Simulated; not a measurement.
# NaScSe2, PBE with spin-orbit coupling: a self-consistent calculation at fixed positions

Program: an electronic-structure code (development build), plane waves with its own PAW datasets. The cell is strained, with displaced atoms. It was generated, and needn't be a real material.

## Input

Lengths are in Å, energies in eV and positions fractional. Keys for the starting density, mixing and convergence are left out.

```yaml
crystal:
  lattice:
    - [2.032601, 3.411756, -0.035824]
    - [-2.002968, 3.394647, -0.029151]
    - [-0.02163, -2.33487, 7.080914]
  atoms:
    - { symbol: Na, position: [0.996219, 0.01483, 0.000816] }
    - { symbol: Sc, position: [0.499573, 0.505893, 0.501843] }
    - { symbol: Se, position: [0.253244, 0.232209, 0.722999] }
    - { symbol: Se, position: [0.777543, 0.764403, 0.290113] }
kpoints:
  mp_grid: { grid: [5, 5, 3], shift: [0.0, 0.0, 0.5] }
magnetization:
  noncollinear: true
  spin_orbit: true
scf:
  occupations: { method: gaussian, width: 0.2263 }
hamiltonian:
  pseudopotentials: { kind: paw_fr }
  xc: pbe
basis:
  ecutwfc: 420
```

## Result

- Free energy: -14567.0966 eV per cell, -3641.7742 eV per atom (its zero depends on the PAW datasets)
- Energy extrapolated to zero smearing: -14567.0966 eV per cell
- Valence electrons: 52
- k-points at the start of the run: 38
- Spin: spinor wavefunctions, with every site's spin moment under 0.01 μB

Electrons near each atom are the smooth valence density's integral over a sphere (radii in Å: Na 1.40, Sc 1.40, Se 1.40). The spheres may overlap, only waves up to 11 Å⁻¹ are summed, and the values aren't ionic charges.

| Atom | Electrons |
|---|---|
| Na 1 | 8.24 |
| Sc 2 | 9.40 |
| Se 3 | 15.08 |
| Se 4 | 15.10 |

Long-wave Fourier components of the smooth valence density, as its integral over the cell times exp(-iG·r), in electrons:

| h k l | d, Å | Re | Im |
|---|---|---|---|
| 0 0 1 | 7.058 | -7.54 | 0.34 |
| 0 0 2 | 3.529 | -7.81 | 1.58 |
| 1 0 0 | 3.431 | 1.87 | -0.03 |
| 0 1 0 | 3.409 | 2.45 | -0.37 |
| 1 1 -1 | 3.369 | 0.89 | -0.33 |
| 1 0 -1 | 3.322 | -9.41 | 1.59 |
| 0 1 -1 | 3.294 | -9.44 | -1.99 |
| 1 1 0 | 3.222 | -9.00 | 1.24 |
| 1 0 1 | 2.894 | 32.9 | -2.75 |
| 1 1 -2 | 2.887 | 33.2 | -0.53 |
| 0 1 1 | 2.886 | 32.8 | -1.55 |
| 1 0 -2 | 2.707 | 7.54 | -0.04 |
| 0 1 -2 | 2.688 | 7.00 | 0.15 |
| 1 1 1 | 2.628 | 8.17 | -1.17 |

This state isn't known to be the ground state.
